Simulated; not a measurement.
# FeO3La, r2SCAN0: a self-consistent calculation at fixed positions

Program: an electronic-structure code (development build), plane waves with its own PAW datasets. The cell is strained, with displaced atoms. It was generated, and needn't be a real material.

## Input

Lengths are in Å, energies in eV and positions fractional. Keys for the starting density, mixing and convergence are left out.

```yaml
crystal:
  lattice:
    - [3.776777, 0.11922, -0.07192]
    - [0.11922, 4.043666, 0.089704]
    - [-0.07192, 0.089704, 3.942843]
  atoms:
    - { symbol: Fe, position: [0.521642, 0.497251, 0.504862], spin: 4.0 }
    - { symbol: O, position: [0.482354, 0.478864, 0.949102] }
    - { symbol: O, position: [0.95432, 0.474591, 0.509223] }
    - { symbol: O, position: [0.506684, 0.021808, 0.390409] }
    - { symbol: La, position: [0.082879, 0.974699, 0.00443] }
kpoints:
  mp_grid: { grid: [5, 5, 5], shift: [0, 0, 0] }
magnetization:
  spin_polarized: true
scf:
  occupations: { method: fermi_dirac }
hamiltonian:
  pseudopotentials: { kind: paw }
  xc: r2scan0
basis:
  ecutwfc: 500
```

## Result

- Free energy: -12457.4321 eV per cell, -2491.4864 eV per atom (its zero depends on the PAW datasets)
- Energy extrapolated to zero smearing: -12457.4321 eV per cell
- Valence electrons: 45
- k-points at the start of the run: 63
- Spin: collinear
- Total spin moment of the cell: about 5.0 μB

Electrons near each atom are the smooth valence density's integral over a sphere (radii in Å: Fe 1.40, O 0.95, La 1.40). The spheres may overlap, only waves up to 11 Å⁻¹ are summed, and the values aren't ionic charges. The spin moments are the program's own, from other spheres that don't overlap.

| Atom | Electrons | Spin moment, μB |
|---|---|---|
| Fe 1 | 17.03 | 3.60 |
| O 2 | 5.85 | 0.22 |
| O 3 | 5.92 | 0.26 |
| O 4 | 5.81 | 0.17 |
| La 5 | 8.16 | 0.00 |

Long-wave Fourier components of the smooth valence density, as the integral over the cell of the density times exp(-iG·r), in electrons:

| h k l | d, Å | Re | Im |
|---|---|---|---|
| 0 1 0 | 4.035 | -12.2 | -1.54 |
| 0 0 1 | 3.938 | -11.1 | -1.16 |
| 1 0 0 | 3.769 | -12.9 | 0.05 |
| 0 1 1 | 2.886 | 11.2 | -3.55 |
| 1 1 0 | 2.844 | 10.1 | -2.67 |
| 1 0 -1 | 2.778 | 8.55 | -6.28 |
| 0 1 -1 | 2.754 | 11.0 | 6.10 |
| 1 -1 0 | 2.673 | 8.64 | -4.64 |
| 1 0 1 | 2.671 | 8.45 | -3.60 |
| 1 1 1 | 2.309 | 2.52 | 5.78 |
| 1 1 -1 | 2.302 | 2.05 | -1.22 |
| 1 -1 -1 | 2.274 | 2.47 | -2.76 |
| 1 -1 1 | 2.153 | 1.62 | 4.12 |
| 0 2 0 | 2.017 | 18.8 | 1.68 |

This state isn't known to be the ground state. A hybrid can settle in a wrong state on a partly filled d or f shell, so these values are doubtful.
